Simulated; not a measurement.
# Rh8Ba2, a composed functional: a self-consistent calculation at fixed positions

Program: an electronic-structure code (development build), plane waves with its own PAW datasets. The cell is a known structure type with other elements put in, at an estimated volume. It was generated, and needn't be a real material.

## Input

Lengths are in Å, energies in eV and positions fractional. Keys for the starting density, mixing and convergence are left out.

```yaml
crystal:
  lattice:
    - [0.0, 4.449586, 0.0]
    - [5.158892, -2.224793, 0.0]
    - [-1.374033, 2.224793, -7.760108]
  atoms:
    - { symbol: Rh, position: [0.40451, 0.25814, 0.44912] }
    - { symbol: Rh, position: [0.59549, 0.74186, 0.55088] }
    - { symbol: Rh, position: [0.15147, 0.26137, 0.95843] }
    - { symbol: Rh, position: [0.84853, 0.73863, 0.04157] }
    - { symbol: Rh, position: [0.12513, 0.92911, 0.67885] }
    - { symbol: Rh, position: [0.87487, 0.07089, 0.32115] }
    - { symbol: Rh, position: [0.55169, 0.21847, 0.11509] }
    - { symbol: Rh, position: [0.44831, 0.78153, 0.88491] }
    - { symbol: Ba, position: [0.18161, 0.65051, 0.28729] }
    - { symbol: Ba, position: [0.81839, 0.34949, 0.71271] }
kpoints:
  mp_grid: { grid: [5, 4, 3], shift: [0.5, 0.0, 0.0] }
magnetization:
  spin_polarized: false
scf:
  occupations: { method: fermi_dirac }
  lower_state_search: "off"
hamiltonian:
  pseudopotentials: { kind: paw }
  xc: { exchange: { pbe: 0.77, rpbe: 0.23 }, correlation: pbesol }
basis:
  ecutwfc: 420
```

## Result

- Free energy: -63226.6186 eV per cell, -6322.6619 eV per atom (its zero depends on the PAW datasets)
- Energy extrapolated to zero smearing: -63226.3285 eV per cell
- Valence electrons: 156
- k-points at the start of the run: 31
- Spin: not polarised

Electrons near each atom are the smooth valence density's integral over a sphere (radii in Å: Rh 1.40, Ba 1.40). The spheres may overlap, only waves up to 11 Å⁻¹ are summed, and the values aren't ionic charges.

| Atom | Electrons |
|---|---|
| Rh 1 | 16.40 |
| Rh 2 | 16.40 |
| Rh 3 | 16.26 |
| Rh 4 | 16.26 |
| Rh 5 | 16.34 |
| Rh 6 | 16.34 |
| Rh 7 | 16.25 |
| Rh 8 | 16.25 |
| Ba 9 | 7.60 |
| Ba 10 | 7.60 |

Long-wave Fourier components of the smooth valence density, as its integral over the cell times exp(-iG·r), in electrons:

| h k l | d, Å | Re | Im |
|---|---|---|---|
| 0 0 1 | 7.760 | 6.68 | 0.00 |
| 0 1 0 | 5.080 | 20.2 | 0.00 |
| 0 1 -1 | 4.637 | 14.9 | 0.00 |
| 1 0 0 | 4.012 | -8.19 | 0.00 |
| 1 -1 1 | 4.012 | -8.19 | 0.00 |
| 0 1 1 | 3.947 | -25.3 | 0.00 |
| 0 0 2 | 3.880 | 20.7 | 0.00 |
| 1 0 1 | 3.876 | 20.9 | 0.00 |
| 1 -1 0 | 3.876 | 20.9 | 0.00 |
| 0 1 -2 | 3.381 | -18.2 | 0.00 |
| 1 0 -1 | 3.316 | -6.44 | 0.00 |
| 1 -1 2 | 3.316 | -6.44 | 0.00 |
| 1 0 2 | 3.098 | -4.37 | 0.00 |
| 1 -1 -1 | 3.098 | -4.37 | 0.00 |

This state isn't known to be the ground state.
